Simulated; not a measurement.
# F3Mo, a composed functional: a self-consistent calculation at fixed positions

Program: an electronic-structure code (development build), plane waves with its own PAW datasets. The cell matches entry 2311072 of the Crystallography Open Database, at 1.032 times its volume per atom.

## Input

Lengths are in Å, energies in eV and positions fractional. Keys for the starting density, mixing and convergence are left out.

```yaml
crystal:
  lattice:
    - [3.93916353, 0.0, 0.0]
    - [0.0, 3.93916353, 0.0]
    - [0.0, 0.0, 3.93916353]
  atoms:
    - { symbol: F, position: [0.5, 0.0, 0.0] }
    - { symbol: F, position: [0.0, 0.5, 0.0] }
    - { symbol: F, position: [0.0, 0.0, 0.5] }
    - { symbol: Mo, position: [0.0, 0.0, 0.0], spin: 2.0 }
kpoints:
  mp_grid: { grid: [5, 5, 5], shift: [0, 0, 0] }
magnetization:
  spin_polarized: true
scf:
  occupations: { method: fermi_dirac }
hamiltonian:
  pseudopotentials: { kind: paw }
  xc:
    exchange: pbe
    correlation: pbe
    exx: { coeff: 0.125, omega: 0.321 }
basis:
  ecutwfc: 420
```

## Result

- Free energy: -7382.0970 eV per cell, -1845.5242 eV per atom (its zero depends on the PAW datasets)
- Energy extrapolated to zero smearing: -7382.0965 eV per cell
- Valence electrons: 35
- k-points at the start of the run: 10
- Spin: collinear
- Total spin moment of the cell: about 3.0 μB

Electrons near each atom are the smooth valence density's integral over a sphere (radii in Å: F 0.96, Mo 1.40). The spheres may overlap, only waves up to 11 Å⁻¹ are summed, and the values aren't ionic charges. The spin moments are the program's own, from other spheres that don't overlap.

| Atom | Electrons | Spin moment, μB |
|---|---|---|
| F 1 | 6.83 | 0.09 |
| F 2 | 6.83 | 0.09 |
| F 3 | 6.83 | 0.09 |
| Mo 4 | 13.21 | 1.60 |

Long-wave Fourier components of the smooth valence density, as the integral over the cell of the density times exp(-iG·r), in electrons:

| h k l | d, Å | Re | Im |
|---|---|---|---|
| 0 0 1 | 3.939 | 15.6 | 0.00 |
| 0 1 0 | 3.939 | 15.6 | 0.00 |
| 1 0 0 | 3.939 | 15.6 | 0.00 |
| 0 1 1 | 2.785 | 1.83 | 0.00 |
| 0 1 -1 | 2.785 | 1.83 | 0.00 |
| 1 0 1 | 2.785 | 1.83 | 0.00 |
| 1 0 -1 | 2.785 | 1.83 | 0.00 |
| 1 1 0 | 2.785 | 1.83 | 0.00 |
| 1 -1 0 | 2.785 | 1.83 | 0.00 |
| 1 1 1 | 2.274 | -8.07 | 0.00 |
| 1 1 -1 | 2.274 | -8.07 | 0.00 |
| 1 -1 1 | 2.274 | -8.07 | 0.00 |
| 1 -1 -1 | 2.274 | -8.07 | 0.00 |
| 0 0 2 | 1.970 | 16.2 | 0.00 |

This state isn't known to be the ground state.
